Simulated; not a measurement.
# Be7Te7, r2SCAN: a self-consistent calculation at fixed positions

Program: an electronic-structure code (development build), plane waves with its own PAW datasets. The cell is a slab in vacuum. It was generated, and needn't be a real material.

## Input

Lengths are in Å, energies in eV and positions fractional. Keys for the starting density, mixing and convergence are left out.

```yaml
crystal:
  lattice:
    - [3.850721, 0.0, 0.0]
    - [2.154527, -3.37385, 0.0]
    - [0.0, 0.0, 36.78926601]
  atoms:
    - { symbol: Be, position: [0.117854, 0.123683, 0.23104565] }
    - { symbol: Be, position: [0.422704, 0.446477, 0.31793364] }
    - { symbol: Be, position: [0.707337, 0.818507, 0.40585574] }
    - { symbol: Be, position: [0.976036, 0.201347, 0.48842155] }
    - { symbol: Be, position: [0.300529, 0.531608, 0.57206237] }
    - { symbol: Be, position: [0.588068, 0.880374, 0.66309705] }
    - { symbol: Be, position: [0.903751, 0.154319, 0.74475226] }
    - { symbol: Te, position: [0.460647, 0.471045, 0.2552767] }
    - { symbol: Te, position: [0.766006, 0.831407, 0.33825906] }
    - { symbol: Te, position: [0.037621, 0.135296, 0.42372364] }
    - { symbol: Te, position: [0.331104, 0.468291, 0.51087569] }
    - { symbol: Te, position: [0.657441, 0.825998, 0.59287334] }
    - { symbol: Te, position: [0.907754, 0.224156, 0.67995724] }
    - { symbol: Te, position: [0.267412, 0.487086, 0.76895435] }
kpoints:
  mp_grid: { grid: [6, 5, 1], shift: [0.0, 0.0, 0.0] }
magnetization:
  spin_polarized: false
scf:
  occupations: { method: fermi_dirac }
  lower_state_search: "off"
hamiltonian:
  pseudopotentials: { kind: paw }
  xc: r2scan
efield:
  axis: 3
  dipole_correction: true
basis:
  ecutwfc: 500
```

## Result

- Free energy: -49619.5831 eV per cell, -3544.2559 eV per atom (its zero depends on the PAW datasets)
- Energy extrapolated to zero smearing: -49619.5067 eV per cell
- Valence electrons: 126
- k-points at the start of the run: 16
- Spin: not polarised

Electrons near each atom are the smooth valence density's integral over a sphere (radii in Å: Be 1.31, Te 1.40). The spheres may overlap, only waves up to 11 Å⁻¹ are summed, and the values aren't ionic charges.

| Atom | Electrons |
|---|---|
| Be 1 | 1.76 |
| Be 2 | 2.27 |
| Be 3 | 2.12 |
| Be 4 | 2.12 |
| Be 5 | 2.27 |
| Be 6 | 2.09 |
| Be 7 | 2.04 |
| Te 8 | 14.35 |
| Te 9 | 14.40 |
| Te 10 | 14.41 |
| Te 11 | 14.42 |
| Te 12 | 14.36 |
| Te 13 | 14.40 |
| Te 14 | 14.23 |

Long-wave Fourier components of the smooth valence density, as its integral over the cell times exp(-iG·r), in electrons:

| h k l | d, Å | Re | Im |
|---|---|---|---|
| 0 0 1 | 36.789 | -64.2 | 2.82 |
| 0 0 2 | 18.395 | -19.3 | 2.69 |
| 0 0 3 | 12.263 | 13.3 | -1.18 |
| 0 0 4 | 9.197 | 17.3 | -6.18 |
| 0 0 5 | 7.358 | -0.34 | 0.99 |
| 0 0 6 | 6.131 | -13.1 | 4.81 |
| 0 0 7 | 5.256 | -6.23 | 5.28 |
| 0 0 8 | 4.599 | 5.05 | -7.47 |
| 0 0 9 | 4.088 | 17.0 | -8.53 |
| 0 0 10 | 3.679 | -0.05 | 3.56 |
| 1 1 0 | 3.440 | 6.51 | 12.4 |
| 1 1 1 | 3.425 | 4.12 | -3.02 |
| 1 1 -1 | 3.425 | 0.85 | 3.33 |
| 1 1 2 | 3.382 | -15.3 | -6.94 |

This state isn't known to be the ground state.
